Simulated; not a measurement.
# Cu3TiN, a composed functional: a self-consistent calculation at fixed positions

Program: an electronic-structure code (development build), plane waves with its own PAW datasets. The cell is a known structure type with other elements put in, at an estimated volume. It was generated, and needn't be a real material.

## Input

Lengths are in Å, energies in eV and positions fractional. Keys for the starting density, mixing and convergence are left out.

```yaml
crystal:
  lattice:
    - [3.8828632, 0.0, 0.0]
    - [0.0, 3.8828632, 0.0]
    - [0.0, 0.0, 3.8828632]
  atoms:
    - { symbol: Cu, position: [0.0, 0.5, 0.5], spin: 1.0 }
    - { symbol: Cu, position: [0.5, 0.0, 0.5], spin: 1.0 }
    - { symbol: Cu, position: [0.5, 0.5, 0.0], spin: 1.0 }
    - { symbol: Ti, position: [0.0, 0.0, 0.0], spin: 1.0 }
    - { symbol: "N", position: [0.5, 0.5, 0.5] }
kpoints:
  mp_grid: { grid: [3, 3, 3], shift: [0, 0, 0] }
magnetization:
  spin_polarized: true
scf:
  occupations: { method: methfessel_paxton, width: 0.0115 }
hamiltonian:
  pseudopotentials: { kind: paw }
  xc: { preset: r2scan0, exx: 0.079 }
basis:
  ecutwfc: 500
```

## Result

The hybrid ran on the mesh above. Its free energy and density were then corrected to a 5×5×5 mesh, by adding the change that an r2SCAN run showed between the two meshes.

- Free energy: -22777.5902 eV per cell, -4555.5180 eV per atom (its zero depends on the PAW datasets)
- Valence electrons: 74
- Spin: collinear
- Total spin moment of the cell: about 0.5 μB

Electrons near each atom are the smooth valence density's integral over a sphere (radii in Å: Cu 1.40, Ti 1.40, N 1.02). The spheres may overlap, only waves up to 11 Å⁻¹ are summed, and the values aren't ionic charges. The spin moments are the program's own, from other spheres that don't overlap.

| Atom | Electrons | Spin moment, μB |
|---|---|---|
| Cu 1 | 19.18 | 0.06 |
| Cu 2 | 19.18 | 0.09 |
| Cu 3 | 19.18 | 0.06 |
| Ti 4 | 10.73 | 0.34 |
| N 5 | 4.98 | 0.02 |

Long-wave Fourier components of the smooth valence density, as its integral over the cell times exp(-iG·r), in electrons:

| h k l | d, Å | Re | Im |
|---|---|---|---|
| 0 0 1 | 3.883 | -11.3 | 0.00 |
| 0 1 0 | 3.883 | -11.3 | 0.00 |
| 1 0 0 | 3.883 | -11.3 | 0.00 |
| 0 1 1 | 2.746 | -4.22 | 0.00 |
| 0 1 -1 | 2.746 | -4.22 | 0.00 |
| 1 0 1 | 2.746 | -4.21 | 0.00 |
| 1 0 -1 | 2.746 | -4.21 | 0.00 |
| 1 1 0 | 2.746 | -4.22 | 0.00 |
| 1 -1 0 | 2.746 | -4.22 | 0.00 |
| 1 1 1 | 2.242 | 40.1 | 0.00 |
| 1 1 -1 | 2.242 | 40.1 | 0.00 |
| 1 -1 1 | 2.242 | 40.1 | 0.00 |
| 1 -1 -1 | 2.242 | 40.1 | 0.00 |
| 0 0 2 | 1.941 | 40.0 | 0.00 |

This state isn't known to be the ground state. A hybrid can settle in a wrong state on a partly filled d or f shell, so these values are doubtful.
